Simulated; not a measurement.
# NdBi2O4ClCPd2B2Ce, r2SCAN +U: a self-consistent calculation at fixed positions

Program: an electronic-structure code (development build), plane waves with its own PAW datasets. The cell is a stack of two films. It was generated, and needn't be a real material.

## Input

Lengths are in Å, energies in eV and positions fractional. Keys for the starting density, mixing and convergence are left out.

```yaml
crystal:
  lattice:
    - [3.846842, 0.072019, 0.108795]
    - [-0.072019, -3.958733, -0.0827]
    - [0.417504, 0.317365, 15.244893]
  atoms:
    - { symbol: Nd, position: [0.125915, 0.623156, 0.243066] }
    - { symbol: Bi, position: [0.641915, 0.106354, 0.076339] }
    - { symbol: Bi, position: [0.60753, 0.090449, 0.407733] }
    - { symbol: O, position: [0.135466, 0.07763, 0.150516] }
    - { symbol: O, position: [0.644946, 0.604694, 0.137582] }
    - { symbol: O, position: [0.153124, 0.13072, 0.333464] }
    - { symbol: O, position: [0.647816, 0.586147, 0.342571] }
    - { symbol: Cl, position: [0.13742, 0.579862, 0.548459] }
    - { symbol: C, position: [0.429119, 0.971422, 0.927089] }
    - { symbol: Pd, position: [0.396269, 0.501993, 0.751618] }
    - { symbol: Pd, position: [0.913103, 0.98698, 0.767771] }
    - { symbol: B, position: [0.460099, 0.971649, 0.832482] }
    - { symbol: B, position: [0.88712, 0.486753, 0.682156] }
    - { symbol: Ce, position: [0.923465, 0.477916, 0.934527] }
kpoints:
  mp_grid: { grid: [5, 5, 2], shift: [0.5, 0.5, 0.0] }
magnetization:
  spin_polarized: false
scf:
  occupations: { method: fermi_dirac }
hamiltonian:
  pseudopotentials: { kind: paw }
  xc: r2scan
  hubbard:
    projectors: all-electron-ortho-atomic
    sites:
      - { species: Ce, l: f, u: 7.91, j: 0.79 }
      - { species: Nd, l: f, u: 7.06, j: 0.7 }
      - { species: Pd, l: d, u: 1.98, j: 0.46 }
basis:
  ecutwfc: 500
```

## Result

- Free energy: -56645.1340 eV per cell, -4046.0810 eV per atom (its zero depends on the PAW datasets)
- Energy extrapolated to zero smearing: -56644.9655 eV per cell
- Valence electrons: 133
- k-points at the start of the run: 26
- Spin: not polarised

Electrons near each atom are the smooth valence density's integral over a sphere (radii in Å: Nd 1.40, Bi 1.40, O 0.95, Cl 1.28, C 1.06, Pd 1.40, B 1.15, Ce 1.40). The spheres may overlap, only waves up to 11 Å⁻¹ are summed, and the values aren't ionic charges.

| Atom | Electrons |
|---|---|
| Nd 1 | 11.53 |
| Bi 2 | 12.97 |
| Bi 3 | 12.72 |
| O 4 | 5.74 |
| O 5 | 5.73 |
| O 6 | 5.74 |
| O 7 | 5.75 |
| Cl 8 | 6.16 |
| C 9 | 3.95 |
| Pd 10 | 17.56 |
| Pd 11 | 17.63 |
| B 12 | 3.49 |
| B 13 | 2.43 |
| Ce 14 | 9.29 |

Eigenvalues of the Hubbard occupation matrices (for one spin):

- Nd 1 4f: 0.00 0.01 0.01 0.01 0.03 0.55 1.00
- Pd 10 4d: 0.87 0.91 0.91 0.94 0.96
- Pd 11 4d: 0.88 0.90 0.91 0.93 0.96
- Ce 14 4f: 0.00 0.01 0.01 0.01 0.01 0.01 0.38

Long-wave Fourier components of the smooth valence density, as its integral over the cell times exp(-iG·r), in electrons:

| h k l | d, Å | Re | Im |
|---|---|---|---|
| 0 0 1 | 15.218 | 12.3 | 1.21 |
| 0 0 2 | 7.609 | -28.9 | 10.4 |
| 0 0 3 | 5.073 | -2.60 | -32.9 |
| 0 1 0 | 3.954 | 2.00 | -2.40 |
| 0 1 -1 | 3.865 | 6.47 | 2.48 |
| 1 0 0 | 3.841 | -1.37 | 5.28 |
| 0 0 4 | 3.804 | 8.61 | -5.50 |
| 0 1 1 | 3.790 | 1.88 | -6.00 |
| 1 0 1 | 3.773 | 2.42 | 9.24 |
| 1 0 -1 | 3.677 | -0.62 | 3.52 |
| 0 1 -2 | 3.568 | 4.87 | -15.4 |
| 1 0 2 | 3.506 | -11.5 | 9.74 |
| 0 1 2 | 3.453 | 10.0 | -3.75 |
| 1 0 -2 | 3.356 | -5.93 | 14.2 |

This state isn't known to be the ground state.
